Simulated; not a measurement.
# Sr2GaTaO6, PBE: a self-consistent calculation at fixed positions

Program: an electronic-structure code (development build), plane waves with its own PAW datasets. The cell matches entry 2100516 of the Crystallography Open Database, at 1.036 times its volume per atom.

## Input

Lengths are in Å, energies in eV and positions fractional. Keys for the starting density, mixing and convergence are left out.

```yaml
crystal:
  lattice:
    - [0.0, 5.640886, 0.0]
    - [5.640886, 0.0, 0.0]
    - [2.820443, 2.820443, -3.993815]
  atoms:
    - { symbol: Sr, position: [0.75, 0.25, 0.5] }
    - { symbol: Sr, position: [0.25, 0.75, 0.5] }
    - { symbol: Ga, position: [0.0, 0.0, 0.0] }
    - { symbol: Ta, position: [0.5, 0.5, 0.0] }
    - { symbol: O, position: [0.2499, 0.2499, 0.5002] }
    - { symbol: O, position: [0.7501, 0.7501, 0.4998] }
    - { symbol: O, position: [0.2327, 0.2671, 0.0] }
    - { symbol: O, position: [0.2671, 0.7673, 0.0] }
    - { symbol: O, position: [0.7673, 0.7329, 0.0] }
    - { symbol: O, position: [0.7329, 0.2327, 0.0] }
kpoints:
  mp_grid: { grid: [4, 4, 5], shift: [0.0, 0.0, 0.5] }
magnetization:
  spin_polarized: false
scf:
  occupations: { method: gaussian, width: 0.0233 }
  lower_state_search: "off"
hamiltonian:
  pseudopotentials: { kind: paw }
  xc: pbe
basis:
  ecutwfc: 420
```

## Result

- Free energy: -24220.9764 eV per cell, -2422.0976 eV per atom (its zero depends on the PAW datasets)
- Energy extrapolated to zero smearing: -24220.9764 eV per cell
- Valence electrons: 82
- k-points at the start of the run: 42
- Spin: not polarised

Electrons near each atom are the smooth valence density's integral over a sphere (radii in Å: Sr 1.40, Ga 1.40, Ta 1.40, O 0.95). The spheres may overlap, only waves up to 11 Å⁻¹ are summed, and the values aren't ionic charges.

| Atom | Electrons |
|---|---|
| Sr 1 | 8.02 |
| Sr 2 | 8.02 |
| Ga 3 | 12.78 |
| Ta 4 | 11.80 |
| O 5 | 5.74 |
| O 6 | 5.74 |
| O 7 | 5.74 |
| O 8 | 5.74 |
| O 9 | 5.74 |
| O 10 | 5.74 |

Long-wave Fourier components of the smooth valence density, as the integral over the cell of the density times exp(-iG·r), in electrons:

| h k l | d, Å | Re | Im |
|---|---|---|---|
| 0 1 0 | 4.608 | 1.52 | 0.00 |
| 0 1 1 | 4.608 | 1.52 | 0.00 |
| 1 0 0 | 4.608 | 1.52 | 0.00 |
| 1 0 1 | 4.608 | 1.52 | 0.00 |
| 0 0 1 | 3.994 | 16.7 | 0.00 |
| 1 1 1 | 3.989 | 16.4 | 0.00 |
| 1 -1 0 | 3.989 | 16.4 | 0.00 |
| 1 1 0 | 2.822 | 14.3 | 0.00 |
| 1 1 2 | 2.822 | 14.3 | 0.00 |
| 1 -1 1 | 2.822 | 14.3 | 0.00 |
| 1 -1 -1 | 2.822 | 14.3 | 0.00 |
| 0 2 1 | 2.820 | 14.9 | 0.00 |
| 2 0 1 | 2.820 | 14.9 | 0.00 |
| 0 1 2 | 2.408 | 3.13 | 0.00 |

This state isn't known to be the ground state.
